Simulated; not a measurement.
# Co2P4, r2SCAN: a self-consistent calculation at fixed positions

Program: an electronic-structure code (development build), plane waves with its own PAW datasets. The cell is a known structure type with other elements put in, at an estimated volume. It was generated, and needn't be a real material.

## Input

Lengths are in Å, energies in eV and positions fractional. Keys for the starting density, mixing and convergence are left out.

```yaml
crystal:
  lattice:
    - [3.204196, 2.822861, 0.0]
    - [3.204196, -2.822861, 0.0]
    - [2.797617, 0.0, -4.919096]
  atoms:
    - { symbol: Co, position: [0.5, 0.0, 0.0] }
    - { symbol: Co, position: [0.0, 0.5, 0.5] }
    - { symbol: P, position: [0.31402, 0.0838, 0.66391] }
    - { symbol: P, position: [0.9162, 0.68598, 0.83609] }
    - { symbol: P, position: [0.68598, 0.9162, 0.33609] }
    - { symbol: P, position: [0.0838, 0.31402, 0.16391] }
kpoints:
  mp_grid: { grid: [5, 5, 4], shift: [0.0, 0.0, 0.0] }
magnetization:
  spin_polarized: false
scf:
  occupations: { method: methfessel_paxton, width: 0.0104 }
  lower_state_search: "off"
hamiltonian:
  pseudopotentials: { kind: paw }
  xc: r2scan
basis:
  ecutwfc: 500
```

## Result

- Free energy: -13300.7779 eV per cell, -2216.7963 eV per atom (its zero depends on the PAW datasets)
- Energy extrapolated to zero smearing: -13300.7779 eV per cell
- Valence electrons: 54
- k-points at the start of the run: 33
- Spin: not polarised

Electrons near each atom are the smooth valence density's integral over a sphere (radii in Å: Co 1.39, P 1.39). The spheres may overlap, only waves up to 11 Å⁻¹ are summed, and the values aren't ionic charges.

| Atom | Electrons |
|---|---|
| Co 1 | 17.13 |
| Co 2 | 17.13 |
| P 3 | 4.97 |
| P 4 | 4.97 |
| P 5 | 4.97 |
| P 6 | 4.97 |

Long-wave Fourier components of the smooth valence density, as the integral over the cell of the density times exp(-iG·r), in electrons:

| h k l | d, Å | Re | Im |
|---|---|---|---|
| 1 0 0 | 3.965 | 2.58 | 0.00 |
| 0 1 0 | 3.965 | 2.58 | 0.00 |
| 1 0 1 | 3.811 | -22.7 | 0.00 |
| 0 1 1 | 3.811 | 22.7 | 0.00 |
| 1 -1 0 | 2.823 | -23.5 | 0.00 |
| 1 1 0 | 2.785 | -29.3 | 0.00 |
| 0 1 -1 | 2.663 | 23.1 | 0.00 |
| 1 0 -1 | 2.663 | -23.1 | 0.00 |
| 1 1 2 | 2.583 | -23.9 | 0.00 |
| 0 1 2 | 2.526 | -3.24 | 0.00 |
| 1 0 2 | 2.526 | -3.24 | 0.00 |
| 0 0 2 | 2.459 | 20.6 | 0.00 |
| 1 -1 1 | 2.448 | 3.29 | 0.00 |
| 1 -1 -1 | 2.448 | -3.29 | 0.00 |

This state isn't known to be the ground state. Spin polarisation was switched off, and a magnetic state may lie much lower.
